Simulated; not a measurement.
# Ni2Te4, LDA +U with spin-orbit coupling: a self-consistent calculation at fixed positions

Program: an electronic-structure code (development build), plane waves with its own PAW datasets. The cell matches entry 9000030 of the Crystallography Open Database, at 0.995 times its volume per atom.

## Input

Lengths are in Å, energies in eV and positions fractional. Keys for the starting density, mixing and convergence are left out.

```yaml
crystal:
  lattice:
    - [7.65789973, 0.0, 0.0]
    - [-1.91447493, 3.31597043, 0.0]
    - [0.0, 0.0, 5.24670966]
  atoms:
    - { symbol: Ni, position: [0.0, 0.0, 0.0], spin: 2, spin_axis: [0.0, 0.0, 1.0] }
    - { symbol: Ni, position: [0.5, 0.0, 0.0], spin: 2, spin_axis: [0.0, 0.0, 1.0] }
    - { symbol: Te, position: [0.166665, 0.66667, 0.25] }
    - { symbol: Te, position: [0.666665, 0.66667, 0.25] }
    - { symbol: Te, position: [0.333335, 0.33333, 0.75] }
    - { symbol: Te, position: [0.833335, 0.33333, 0.75] }
kpoints:
  mp_grid: { grid: [3, 5, 4], shift: [0.5, 0.0, 0.0] }
magnetization:
  noncollinear: true
  spin_orbit: true
scf:
  occupations: { method: fermi_dirac, width: 0.0699 }
hamiltonian:
  pseudopotentials: { kind: paw_fr }
  xc: lda
  hubbard:
    projectors: all-electron-ortho-atomic
    sites: [{ species: Ni, l: d, u_eff: 1.95 }]
basis:
  ecutwfc: 420
```

## Result

- Free energy: -38866.4561 eV per cell, -6477.7427 eV per atom (its zero depends on the PAW datasets)
- Energy extrapolated to zero smearing: -38866.4278 eV per cell
- Valence electrons: 100
- k-points at the start of the run: 31
- Spin: spinor wavefunctions, with every site's spin moment under 0.01 μB

Electrons near each atom are the smooth valence density's integral over a sphere (radii in Å: Ni 1.38, Te 1.40). The spheres may overlap, only waves up to 11 Å⁻¹ are summed, and the values aren't ionic charges.

| Atom | Electrons |
|---|---|
| Ni 1 | 17.95 |
| Ni 2 | 17.95 |
| Te 3 | 14.13 |
| Te 4 | 14.13 |
| Te 5 | 14.13 |
| Te 6 | 14.13 |

Eigenvalues of the Hubbard occupation matrices (spin and orbital together):

- Ni 1 3d: 0.78 0.78 0.79 0.79 0.96 0.96 0.97 0.97 0.97 0.97
- Ni 2 3d: 0.78 0.78 0.79 0.79 0.96 0.96 0.97 0.97 0.97 0.97

Long-wave Fourier components of the smooth valence density, as its integral over the cell times exp(-iG·r), in electrons:

| h k l | d, Å | Re | Im |
|---|---|---|---|
| 0 0 1 | 5.247 | 32.6 | 0.00 |
| 2 -1 0 | 3.316 | 8.30 | 0.00 |
| 0 1 0 | 3.316 | 8.30 | 0.00 |
| 2 0 0 | 3.316 | 8.30 | 0.00 |
| 0 1 1 | 2.803 | 56.8 | 0.00 |
| 0 1 -1 | 2.803 | -4.16 | 0.00 |
| 2 -1 1 | 2.803 | 56.8 | 0.00 |
| 2 -1 -1 | 2.803 | -4.14 | 0.00 |
| 2 0 1 | 2.803 | -4.14 | 0.00 |
| 2 0 -1 | 2.803 | 56.8 | 0.00 |
| 0 0 2 | 2.623 | -7.61 | 0.00 |
| 2 -1 2 | 2.057 | 33.8 | 0.00 |
| 2 -1 -2 | 2.057 | 33.9 | 0.00 |
| 0 1 2 | 2.057 | 33.8 | 0.00 |

This state isn't known to be the ground state.
